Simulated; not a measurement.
# Nd4Ni2Ge4, PBE: a self-consistent calculation at fixed positions

Program: an electronic-structure code (development build), plane waves with its own PAW datasets. The cell is a crystal's, with a point defect. It was generated, and needn't be a real material.

## Input

Lengths are in Å, energies in eV and positions fractional. Keys for the starting density, mixing and convergence are left out.

```yaml
crystal:
  lattice:
    - [0.021877, 4.267135, 0.072331]
    - [7.730053, -2.093126, -0.020553]
    - [2.03939, -0.104787, -7.040601]
  atoms:
    - { symbol: Nd, position: [0.351181, 0.710484, 0.942921] }
    - { symbol: Nd, position: [0.64207, 0.273674, 0.05705] }
    - { symbol: Nd, position: [0.599797, 0.175223, 0.631928] }
    - { symbol: Nd, position: [0.426659, 0.808967, 0.378072] }
    - { symbol: Ni, position: [0.226995, 0.458076, 0.380047] }
    - { symbol: Ni, position: [0.773044, 0.553479, 0.626685] }
    - { symbol: Ge, position: [0.060844, 0.135875, 0.335114] }
    - { symbol: Ge, position: [0.949671, 0.856944, 0.646244] }
    - { symbol: Ge, position: [0.196922, 0.413169, 0.728592] }
    - { symbol: Ge, position: [0.794458, 0.593786, 0.2968] }
kpoints:
  mp_grid: { grid: [5, 3, 3], shift: [0.0, 0.0, 0.5] }
magnetization:
  spin_polarized: false
scf:
  occupations: { method: fermi_dirac }
  lower_state_search: "off"
hamiltonian:
  pseudopotentials: { kind: paw }
  xc: pbe
basis:
  ecutwfc: 420
```

## Result

- Free energy: -58182.8070 eV per cell, -5818.2807 eV per atom (its zero depends on the PAW datasets)
- Energy extrapolated to zero smearing: -58181.6258 eV per cell
- Valence electrons: 148
- k-points at the start of the run: 23
- Spin: not polarised

Electrons near each atom are the smooth valence density's integral over a sphere (radii in Å: Nd 1.40, Ni 1.38, Ge 1.40). The spheres may overlap, only waves up to 11 Å⁻¹ are summed, and the values aren't ionic charges.

| Atom | Electrons |
|---|---|
| Nd 1 | 11.51 |
| Nd 2 | 11.53 |
| Nd 3 | 11.57 |
| Nd 4 | 11.65 |
| Ni 5 | 17.74 |
| Ni 6 | 17.82 |
| Ge 7 | 13.03 |
| Ge 8 | 13.06 |
| Ge 9 | 13.13 |
| Ge 10 | 13.20 |

Long-wave Fourier components of the smooth valence density, as its integral over the cell times exp(-iG·r), in electrons:

| h k l | d, Å | Re | Im |
|---|---|---|---|
| 0 1 0 | 7.439 | -32.9 | 2.30 |
| 0 0 1 | 7.042 | -38.7 | 0.62 |
| 0 1 1 | 6.011 | 4.91 | -5.23 |
| 0 1 -1 | 4.527 | 11.5 | -2.47 |
| 1 0 0 | 4.121 | 6.28 | 0.51 |
| 1 -1 0 | 4.079 | 3.87 | 1.70 |
| 0 2 1 | 3.744 | -37.8 | 1.50 |
| 0 2 0 | 3.719 | 3.61 | -4.97 |
| 1 -1 -1 | 3.707 | -27.0 | 3.21 |
| 1 0 1 | 3.628 | -23.1 | -1.46 |
| 0 1 2 | 3.589 | 2.13 | -1.80 |
| 0 0 2 | 3.521 | -15.0 | 2.16 |
| 1 0 -1 | 3.490 | -6.71 | -2.51 |
| 1 -1 1 | 3.376 | -3.69 | -1.17 |

This state isn't known to be the ground state.
